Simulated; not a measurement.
# IrCs2F6, ωPBEh: a self-consistent calculation at fixed positions

Program: an electronic-structure code (development build), plane waves with its own PAW datasets. The cell matches entry 2216660 of the Crystallography Open Database, at 0.998 times its volume per atom.

## Input

Lengths are in Å, energies in eV and positions fractional. Keys for the starting density, mixing and convergence are left out.

```yaml
crystal:
  lattice:
    - [6.238351, 0.0, 0.0]
    - [-3.119176, 5.402573, 0.0]
    - [0.0, 0.0, 5.005392]
  atoms:
    - { symbol: Ir, position: [0.0, 0.0, 0.5] }
    - { symbol: Cs, position: [0.6667, 0.3333, 0.19957] }
    - { symbol: Cs, position: [0.3333, 0.6667, 0.80043] }
    - { symbol: F, position: [0.1497, 0.2995, 0.2862] }
    - { symbol: F, position: [0.7005, 0.8502, 0.2862] }
    - { symbol: F, position: [0.1498, 0.8503, 0.2862] }
    - { symbol: F, position: [0.2995, 0.1497, 0.7138] }
    - { symbol: F, position: [0.8502, 0.7005, 0.7138] }
    - { symbol: F, position: [0.8503, 0.1498, 0.7138] }
kpoints:
  mp_grid: { grid: [2, 2, 3], shift: [0, 0, 0] }
magnetization:
  spin_polarized: false
scf:
  occupations: { method: fermi_dirac }
hamiltonian:
  pseudopotentials: { kind: paw }
  xc: wpbeh
basis:
  ecutwfc: 420
```

## Result

The hybrid ran on the mesh above. Its free energy and density were then corrected to a 4×4×4 mesh, by adding the change that a PBE run showed between the two meshes.

- Free energy: -28123.3275 eV per cell, -3124.8142 eV per atom (its zero depends on the PAW datasets)
- Valence electrons: 77
- k-points at the start of the run: 6
- Spin: not polarised

Electrons near each atom are the smooth valence density's integral over a sphere (radii in Å: Ir 1.40, Cs 1.40, F 0.96). The spheres may overlap, only waves up to 11 Å⁻¹ are summed, and the values aren't ionic charges.

| Atom | Electrons |
|---|---|
| Ir 1 | 16.51 |
| Cs 2 | 6.69 |
| Cs 3 | 6.69 |
| F 4 | 6.75 |
| F 5 | 6.75 |
| F 6 | 6.75 |
| F 7 | 6.75 |
| F 8 | 6.75 |
| F 9 | 6.75 |

Long-wave Fourier components of the smooth valence density, as its integral over the cell times exp(-iG·r), in electrons:

| h k l | d, Å | Re | Im |
|---|---|---|---|
| 0 1 0 | 5.403 | 19.2 | 0.00 |
| 1 0 0 | 5.403 | 19.2 | 0.00 |
| 1 -1 0 | 5.403 | 19.1 | 0.00 |
| 0 0 1 | 5.005 | -18.6 | 0.00 |
| 0 1 1 | 3.672 | -14.1 | 0.00 |
| 0 1 -1 | 3.672 | -15.8 | 0.00 |
| 1 0 1 | 3.672 | -15.8 | 0.00 |
| 1 0 -1 | 3.672 | -14.1 | 0.00 |
| 1 -1 1 | 3.672 | -14.1 | 0.00 |
| 1 -1 -1 | 3.672 | -15.8 | 0.00 |
| 1 1 0 | 3.119 | 6.31 | -0.01 |
| 1 -2 0 | 3.119 | 6.31 | -0.01 |
| 2 -1 0 | 3.119 | 6.31 | 0.01 |
| 0 2 0 | 2.701 | -8.42 | 0.00 |

This state isn't known to be the ground state.
